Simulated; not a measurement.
# YSi2Pd2, PBEsol: a self-consistent calculation at fixed positions

Program: an electronic-structure code (development build), plane waves with its own PAW datasets. The cell is a known structure type with other elements put in, then strained and with its atoms displaced. It was generated, and needn't be a real material.

## Input

Lengths are in Å, energies in eV and positions fractional. Keys for the starting density, mixing and convergence are left out.

```yaml
crystal:
  lattice:
    - [-0.086478, 4.40109, 0.045146]
    - [4.038337, -0.086478, -0.005783]
    - [1.982749, 2.104064, -4.815243]
  atoms:
    - { symbol: "Y", position: [0.995983, 0.984135, 0.001002] }
    - { symbol: Si, position: [0.366256, 0.373678, 0.25425] }
    - { symbol: Si, position: [0.621286, 0.626551, 0.747971] }
    - { symbol: Pd, position: [0.754482, 0.256063, 0.497186] }
    - { symbol: Pd, position: [0.2518, 0.748889, 0.502389] }
kpoints:
  mp_grid: { grid: [5, 5, 4], shift: [0.5, 0.0, 0.0] }
magnetization:
  spin_polarized: false
scf:
  occupations: { method: fermi_dirac, width: 0.0663 }
  lower_state_search: "off"
hamiltonian:
  pseudopotentials: { kind: paw }
  xc: pbesol
basis:
  ecutwfc: 420
```

## Result

- Free energy: -18856.1403 eV per cell, -3771.2281 eV per atom (its zero depends on the PAW datasets)
- Energy extrapolated to zero smearing: -18856.1211 eV per cell
- Valence electrons: 55
- k-points at the start of the run: 51
- Spin: not polarised

Electrons near each atom are the smooth valence density's integral over a sphere (radii in Å: Y 1.40, Si 1.40, Pd 1.40). The spheres may overlap, only waves up to 11 Å⁻¹ are summed, and the values aren't ionic charges.

| Atom | Electrons |
|---|---|
| Y 1 | 8.81 |
| Si 2 | 3.73 |
| Si 3 | 3.72 |
| Pd 4 | 17.63 |
| Pd 5 | 17.63 |

Long-wave Fourier components of the smooth valence density, as its integral over the cell times exp(-iG·r), in electrons:

| h k l | d, Å | Re | Im |
|---|---|---|---|
| 0 0 1 | 4.834 | -22.3 | -0.09 |
| 1 0 0 | 4.035 | 4.40 | 0.06 |
| 1 0 1 | 3.971 | 4.32 | 0.04 |
| 0 1 1 | 3.727 | 4.19 | 0.63 |
| 0 1 0 | 3.721 | 3.40 | 0.67 |
| 1 -1 0 | 3.036 | -16.0 | -0.20 |
| 1 1 1 | 2.914 | -15.8 | 1.44 |
| 1 0 -1 | 2.626 | 4.87 | 0.20 |
| 1 -1 -1 | 2.590 | 24.7 | -0.41 |
| 1 0 2 | 2.574 | 4.65 | 0.09 |
| 1 -1 1 | 2.552 | 24.2 | -0.40 |
| 0 1 2 | 2.521 | 5.09 | 0.35 |
| 0 1 -1 | 2.516 | 5.62 | 0.43 |
| 1 1 0 | 2.510 | 23.7 | -0.20 |

This state isn't known to be the ground state.
